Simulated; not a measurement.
# Ho2Ni2O2P2, r2SCAN: a self-consistent calculation at fixed positions

Program: an electronic-structure code (development build), plane waves with its own PAW datasets. The cell is a known structure type with other elements put in, at an estimated volume. It was generated, and needn't be a real material.

## Input

Lengths are in Å, energies in eV and positions fractional. Keys for the starting density, mixing and convergence are left out.

```yaml
crystal:
  lattice:
    - [3.974654, 0.0, 0.0]
    - [0.0, 3.974654, 0.0]
    - [0.0, 0.0, 7.95697]
  atoms:
    - { symbol: Ho, position: [0.25, 0.25, 0.1531] }
    - { symbol: Ho, position: [0.75, 0.75, 0.8469] }
    - { symbol: Ni, position: [0.75, 0.25, 0.5] }
    - { symbol: Ni, position: [0.25, 0.75, 0.5] }
    - { symbol: O, position: [0.75, 0.25, 0.0] }
    - { symbol: O, position: [0.25, 0.75, 0.0] }
    - { symbol: P, position: [0.25, 0.25, 0.626] }
    - { symbol: P, position: [0.75, 0.75, 0.374] }
kpoints:
  mp_grid: { grid: [5, 5, 3], shift: [0.0, 0.0, 0.0] }
magnetization:
  spin_polarized: false
scf:
  occupations: { method: gaussian, width: 0.1454 }
  lower_state_search: standard
hamiltonian:
  pseudopotentials: { kind: paw }
  xc: r2scan
basis:
  ecutwfc: 500
```

## Result

- Free energy: -37011.8934 eV per cell, -4626.4867 eV per atom (its zero depends on the PAW datasets)
- Energy extrapolated to zero smearing: -37011.7161 eV per cell
- Valence electrons: 100
- k-points at the start of the run: 38 (the crystal's symmetry wasn't imposed)
- Spin: not polarised

Electrons near each atom are the smooth valence density's integral over a sphere (radii in Å: Ho 1.40, Ni 1.38, O 0.95, P 1.39). The spheres may overlap, only waves up to 11 Å⁻¹ are summed, and the values aren't ionic charges.

| Atom | Electrons |
|---|---|
| Ho 1 | 18.82 |
| Ho 2 | 18.82 |
| Ni 3 | 18.13 |
| Ni 4 | 18.13 |
| O 5 | 5.68 |
| O 6 | 5.68 |
| P 7 | 4.89 |
| P 8 | 4.89 |

Long-wave Fourier components of the smooth valence density, as its integral over the cell times exp(-iG·r), in electrons:

| h k l | d, Å | Re | Im |
|---|---|---|---|
| 0 0 1 | 7.957 | -6.62 | 0.00 |
| 0 0 2 | 3.978 | 29.9 | 0.00 |
| 0 1 1 | 3.556 | -21.1 | 0.00 |
| 0 1 -1 | 3.556 | 21.1 | 0.00 |
| 1 0 1 | 3.556 | -21.1 | 0.00 |
| 1 0 -1 | 3.556 | 21.1 | 0.00 |
| 0 1 2 | 2.812 | -27.2 | 0.00 |
| 0 1 -2 | 2.812 | 27.2 | 0.00 |
| 1 0 2 | 2.812 | -27.2 | 0.00 |
| 1 0 -2 | 2.812 | 27.2 | 0.00 |
| 1 1 0 | 2.811 | 6.32 | 0.00 |
| 1 -1 0 | 2.811 | -6.32 | 0.00 |
| 0 0 3 | 2.652 | -39.2 | 0.00 |
| 1 1 1 | 2.650 | -29.5 | 0.00 |

This state isn't known to be the ground state.
